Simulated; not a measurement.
# BiSb, PBE0 with spin-orbit coupling: a self-consistent calculation at fixed positions

Program: an electronic-structure code (development build), plane waves with its own PAW datasets. The cell is a known structure type with other elements put in, at an estimated volume. It was generated, and needn't be a real material.

## Input

Lengths are in Å, energies in eV and positions fractional. Keys for the starting density, mixing and convergence are left out.

```yaml
crystal:
  lattice:
    - [3.885597, 0.0, 0.0]
    - [0.0, 3.885597, 0.0]
    - [0.0, 0.0, 3.885597]
  atoms:
    - { symbol: Bi, position: [0.0, 0.0, 0.0] }
    - { symbol: Sb, position: [0.5, 0.5, 0.5] }
kpoints:
  mp_grid: { grid: [3, 3, 3], shift: [0, 0, 0] }
magnetization:
  noncollinear: true
  spin_orbit: true
scf:
  occupations: { method: fermi_dirac }
hamiltonian:
  pseudopotentials: { kind: paw_fr }
  xc: pbe0
basis:
  ecutwfc: 420
```

## Result

The hybrid ran on the mesh above. Its free energy and density were then corrected to a 5×5×5 mesh, by adding the change that a PBE run showed between the two meshes.

- Free energy: -18894.7722 eV per cell, -9447.3861 eV per atom (its zero depends on the PAW datasets)
- Valence electrons: 30
- k-points at the start of the run: 4
- Spin: spinor wavefunctions, with every site's spin moment under 0.01 μB

Electrons near each atom are the smooth valence density's integral over a sphere (radii in Å: Bi 1.40, Sb 1.40). The spheres may overlap, only waves up to 11 Å⁻¹ are summed, and the values aren't ionic charges.

| Atom | Electrons |
|---|---|
| Bi 1 | 12.75 |
| Sb 2 | 12.93 |

Long-wave Fourier components of the smooth valence density, as its integral over the cell times exp(-iG·r), in electrons:

| h k l | d, Å | Re | Im |
|---|---|---|---|
| 0 0 1 | 3.886 | -0.69 | 0.00 |
| 0 1 0 | 3.886 | -0.69 | 0.00 |
| 1 0 0 | 3.886 | -0.69 | 0.00 |
| 0 1 1 | 2.748 | 15.3 | 0.00 |
| 0 1 -1 | 2.748 | 15.3 | 0.00 |
| 1 0 1 | 2.748 | 15.3 | 0.00 |
| 1 0 -1 | 2.748 | 15.3 | 0.00 |
| 1 1 0 | 2.748 | 15.3 | 0.00 |
| 1 -1 0 | 2.748 | 15.3 | 0.00 |
| 1 1 1 | 2.243 | -1.29 | 0.00 |
| 1 1 -1 | 2.243 | -1.29 | 0.00 |
| 1 -1 1 | 2.243 | -1.29 | 0.00 |
| 1 -1 -1 | 2.243 | -1.29 | 0.00 |
| 0 0 2 | 1.943 | 9.77 | 0.00 |

A later search on this cell and these settings reached a state 17 meV per atom lower, so the state above isn't the ground state.
